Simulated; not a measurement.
# NiSc, PBE: a self-consistent calculation at fixed positions

Program: an electronic-structure code (development build), plane waves with its own PAW datasets. The cell is strained, with displaced atoms. It was generated, and needn't be a real material.

## Input

Lengths are in Å, energies in eV and positions fractional. Keys for the starting density, mixing and convergence are left out.

```yaml
crystal:
  lattice:
    - [3.211096, 0.051024, -0.032301]
    - [0.051024, 3.222037, 0.038986]
    - [-0.032301, 0.038986, 3.275311]
  atoms:
    - { symbol: Ni, position: [0.983916, 0.989171, 0.007061] }
    - { symbol: Sc, position: [0.473494, 0.556007, 0.443779] }
kpoints:
  mp_grid: { grid: [6, 6, 6], shift: [0.5, 0.0, 0.0] }
magnetization:
  spin_polarized: false
scf:
  occupations: { method: fermi_dirac }
  lower_state_search: "off"
hamiltonian:
  pseudopotentials: { kind: paw }
  xc: pbe
basis:
  ecutwfc: 420
```

## Result

- Free energy: -7976.3933 eV per cell, -3988.1967 eV per atom (its zero depends on the PAW datasets)
- Energy extrapolated to zero smearing: -7976.3709 eV per cell
- Valence electrons: 29
- k-points at the start of the run: 108
- Spin: not polarised

Electrons near each atom are the smooth valence density's integral over a sphere (radii in Å: Ni 1.38, Sc 1.40). The spheres may overlap, only waves up to 11 Å⁻¹ are summed, and the values aren't ionic charges.

| Atom | Electrons |
|---|---|
| Ni 1 | 17.54 |
| Sc 2 | 9.62 |

Long-wave Fourier components of the smooth valence density, as the integral over the cell of the density times exp(-iG·r), in electrons:

| h k l | d, Å | Re | Im |
|---|---|---|---|
| 0 0 1 | 3.274 | 7.84 | -3.01 |
| 0 1 0 | 3.220 | 7.79 | 3.30 |
| 1 0 0 | 3.209 | 7.44 | 0.31 |
| 0 1 1 | 2.324 | 16.6 | 0.28 |
| 1 0 -1 | 2.316 | 16.3 | 0.79 |
| 1 1 0 | 2.311 | 16.3 | 1.07 |
| 1 0 1 | 2.269 | 15.6 | 3.00 |
| 0 1 -1 | 2.268 | 15.0 | -1.77 |
| 1 -1 0 | 2.238 | 15.5 | 2.68 |
| 1 1 1 | 1.890 | 6.10 | 0.60 |
| 1 1 -1 | 1.885 | 6.41 | 4.03 |
| 1 -1 -1 | 1.875 | 6.12 | 0.14 |
| 1 -1 1 | 1.821 | 7.26 | -2.83 |
| 0 0 2 | 1.637 | 10.8 | 1.10 |

This state isn't known to be the ground state. Spin polarisation was switched off, and a magnetic state may lie much lower.
